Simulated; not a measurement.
# Na3F3O3Mo, PBE: a self-consistent calculation at fixed positions

Program: an electronic-structure code (development build), plane waves with its own PAW datasets. The cell matches entry 1532726 of the Crystallography Open Database, at 0.975 times its volume per atom.

## Input

Lengths are in Å, energies in eV and positions fractional. Keys for the starting density, mixing and convergence are left out.

```yaml
crystal:
  lattice:
    - [0.0, -3.186711, 4.584488]
    - [2.692651, -1.704335, -4.584488]
    - [5.788467, 0.0, 0.0]
  atoms:
    - { symbol: Na, position: [0.2275, 0.455, 0.3175] }
    - { symbol: F, position: [0.8246, 0.9566, 0.6908] }
    - { symbol: F, position: [0.3526, 0.1772, 0.6908] }
    - { symbol: F, position: [0.132, 0.4846, 0.6908] }
    - { symbol: O, position: [0.2542, 0.1548, 0.1533] }
    - { symbol: O, position: [0.6919, 0.9461, 0.1533] }
    - { symbol: O, position: [0.9006, 0.5925, 0.1533] }
    - { symbol: Mo, position: [0.0, 0.0, 0.0] }
    - { symbol: Na, position: [0.7349, 0.4698, 0.7953] }
    - { symbol: Na, position: [0.51, 0.02, 0.47] }
kpoints:
  mp_grid: { grid: [4, 5, 4], shift: [0.5, 0.0, 0.0] }
magnetization:
  spin_polarized: false
scf:
  occupations: { method: fermi_dirac }
  lower_state_search: "off"
hamiltonian:
  pseudopotentials: { kind: paw }
  xc: pbe
basis:
  ecutwfc: 420
```

## Result

- Free energy: -13551.2291 eV per cell, -1355.1229 eV per atom (its zero depends on the PAW datasets)
- Energy extrapolated to zero smearing: -13551.2291 eV per cell
- Valence electrons: 80
- k-points at the start of the run: 40
- Spin: not polarised

Electrons near each atom are the smooth valence density's integral over a sphere (radii in Å: Na 1.40, F 0.96, O 0.95, Mo 1.40). The spheres may overlap, only waves up to 11 Å⁻¹ are summed, and the values aren't ionic charges.

| Atom | Electrons |
|---|---|
| Na 1 | 8.42 |
| F 2 | 6.74 |
| F 3 | 6.74 |
| F 4 | 6.74 |
| O 5 | 5.75 |
| O 6 | 5.75 |
| O 7 | 5.75 |
| Mo 8 | 14.24 |
| Na 9 | 8.39 |
| Na 10 | 8.45 |

Long-wave Fourier components of the smooth valence density, as its integral over the cell times exp(-iG·r), in electrons:

| h k l | d, Å | Re | Im |
|---|---|---|---|
| 0 0 1 | 4.808 | 4.17 | 3.47 |
| 0 1 1 | 4.585 | 8.59 | 0.80 |
| 1 0 0 | 4.585 | 8.59 | -0.80 |
| 1 -1 0 | 4.585 | 8.59 | 0.80 |
| 0 1 0 | 4.016 | 8.46 | -8.57 |
| 1 0 1 | 4.016 | 8.46 | 8.57 |
| 1 -1 -1 | 4.016 | 8.46 | -8.57 |
| 0 1 2 | 2.891 | 20.1 | -5.91 |
| 1 0 -1 | 2.891 | 20.1 | 5.91 |
| 1 -1 1 | 2.891 | 20.1 | -5.91 |
| 1 -2 -1 | 2.792 | 14.7 | -1.93 |
| 1 1 1 | 2.792 | 14.7 | -1.93 |
| 2 -1 0 | 2.792 | 14.7 | 1.93 |
| 0 1 -1 | 2.477 | -1.27 | 4.46 |

This state isn't known to be the ground state.
